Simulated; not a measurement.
# P2Sr2Ag2, r2SCAN: a self-consistent calculation at fixed positions

Program: an electronic-structure code (development build), plane waves with its own PAW datasets. The cell is strained, with displaced atoms. It was generated, and needn't be a real material.

## Input

Lengths are in Å, energies in eV and positions fractional. Keys for the starting density, mixing and convergence are left out.

```yaml
crystal:
  lattice:
    - [4.393347, 0.006975, -0.098054]
    - [-2.190633, 3.84213, 0.104362]
    - [-0.183031, 0.119269, 8.501631]
  atoms:
    - { symbol: P, position: [0.321754, 0.684902, 0.270175] }
    - { symbol: P, position: [0.661293, 0.310664, 0.750385] }
    - { symbol: Sr, position: [0.997338, 0.987482, 0.019784] }
    - { symbol: Sr, position: [0.93829, 0.933687, 0.509209] }
    - { symbol: Ag, position: [0.304258, 0.637103, 0.757227] }
    - { symbol: Ag, position: [0.663861, 0.348157, 0.252382] }
kpoints:
  mp_grid: { grid: [5, 5, 2], shift: [0.0, 0.0, 0.5] }
magnetization:
  spin_polarized: false
scf:
  occupations: { method: fermi_dirac }
  lower_state_search: "off"
hamiltonian:
  pseudopotentials: { kind: paw }
  xc: r2scan
basis:
  ecutwfc: 500
```

## Result

- Free energy: -23841.5149 eV per cell, -3973.5858 eV per atom (its zero depends on the PAW datasets)
- Energy extrapolated to zero smearing: -23841.5111 eV per cell
- Valence electrons: 68
- k-points at the start of the run: 25
- Spin: not polarised

Electrons near each atom are the smooth valence density's integral over a sphere (radii in Å: P 1.39, Sr 1.40, Ag 1.40). The spheres may overlap, only waves up to 11 Å⁻¹ are summed, and the values aren't ionic charges.

| Atom | Electrons |
|---|---|
| P 1 | 4.55 |
| P 2 | 4.52 |
| Sr 3 | 8.00 |
| Sr 4 | 8.03 |
| Ag 5 | 18.21 |
| Ag 6 | 18.22 |

Long-wave Fourier components of the smooth valence density, as the integral over the cell of the density times exp(-iG·r), in electrons:

| h k l | d, Å | Re | Im |
|---|---|---|---|
| 0 0 1 | 8.493 | -0.08 | -0.54 |
| 0 0 2 | 4.246 | -24.2 | 0.32 |
| 0 1 0 | 3.844 | -8.89 | 2.03 |
| 1 0 0 | 3.819 | -3.79 | 0.94 |
| 1 -1 0 | 3.806 | -4.87 | -1.38 |
| 1 -1 -1 | 3.543 | 21.1 | 1.88 |
| 0 1 1 | 3.541 | -17.3 | -2.80 |
| 1 0 -1 | 3.515 | -20.3 | -4.38 |
| 0 1 -1 | 3.465 | 17.7 | -0.08 |
| 1 0 1 | 3.452 | 21.0 | -0.53 |
| 1 -1 1 | 3.407 | -21.0 | -1.21 |
| 1 -1 -2 | 2.911 | 22.9 | 2.96 |
| 0 1 2 | 2.891 | 24.0 | 0.24 |
| 1 0 -2 | 2.874 | 18.9 | 5.05 |

This state isn't known to be the ground state.
